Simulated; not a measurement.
# Zr3Bi, PBE: a self-consistent calculation at fixed positions

Program: an electronic-structure code (development build), plane waves with its own PAW datasets. The cell is a known structure type with other elements put in, then strained and with its atoms displaced. It was generated, and needn't be a real material.

## Input

Lengths are in Å, energies in eV and positions fractional. Keys for the starting density, mixing and convergence are left out.

```yaml
crystal:
  lattice:
    - [4.678969, -0.01806, -0.009496]
    - [-0.01806, 4.587676, -0.025131]
    - [-0.009496, -0.025131, 4.645434]
  atoms:
    - { symbol: Zr, position: [0.032072, 0.470624, 0.553969] }
    - { symbol: Zr, position: [0.491157, 0.034261, 0.490456] }
    - { symbol: Zr, position: [0.463717, 0.516505, 0.046425] }
    - { symbol: Bi, position: [0.033289, 0.957152, 0.005817] }
kpoints:
  mp_grid: { grid: [4, 4, 4], shift: [0.0, 0.0, 0.5] }
magnetization:
  spin_polarized: false
scf:
  occupations: { method: cold, width: 0.0198 }
  lower_state_search: "off"
hamiltonian:
  pseudopotentials: { kind: paw }
  xc: pbe
basis:
  ecutwfc: 420
```

## Result

- Free energy: -24947.9423 eV per cell, -6236.9856 eV per atom (its zero depends on the PAW datasets)
- Energy extrapolated to zero smearing: -24947.9422 eV per cell
- Valence electrons: 51
- k-points at the start of the run: 32
- Spin: not polarised

Electrons near each atom are the smooth valence density's integral over a sphere (radii in Å: Zr 1.40, Bi 1.40). The spheres may overlap, only waves up to 11 Å⁻¹ are summed, and the values aren't ionic charges.

| Atom | Electrons |
|---|---|
| Zr 1 | 10.04 |
| Zr 2 | 10.03 |
| Zr 3 | 10.06 |
| Bi 4 | 13.00 |

Long-wave Fourier components of the smooth valence density, as its integral over the cell times exp(-iG·r), in electrons:

| h k l | d, Å | Re | Im |
|---|---|---|---|
| 1 0 0 | 4.679 | 2.25 | -6.63 |
| 0 0 1 | 4.645 | 2.56 | -0.54 |
| 0 1 0 | 4.587 | 2.00 | 0.40 |
| 1 0 -1 | 3.303 | 3.06 | -5.68 |
| 1 0 1 | 3.290 | 2.91 | 2.47 |
| 1 -1 0 | 3.288 | 1.65 | -1.09 |
| 0 1 -1 | 3.282 | 1.33 | 6.50 |
| 1 1 0 | 3.263 | 2.26 | 2.50 |
| 0 1 1 | 3.246 | 2.49 | 4.45 |
| 1 -1 1 | 2.690 | 19.8 | -4.90 |
| 1 1 -1 | 2.683 | 21.4 | 3.27 |
| 1 -1 -1 | 2.678 | 20.4 | 0.89 |
| 1 1 1 | 2.657 | 21.5 | -2.91 |
| 2 0 0 | 2.339 | 16.9 | -1.53 |

This state isn't known to be the ground state.
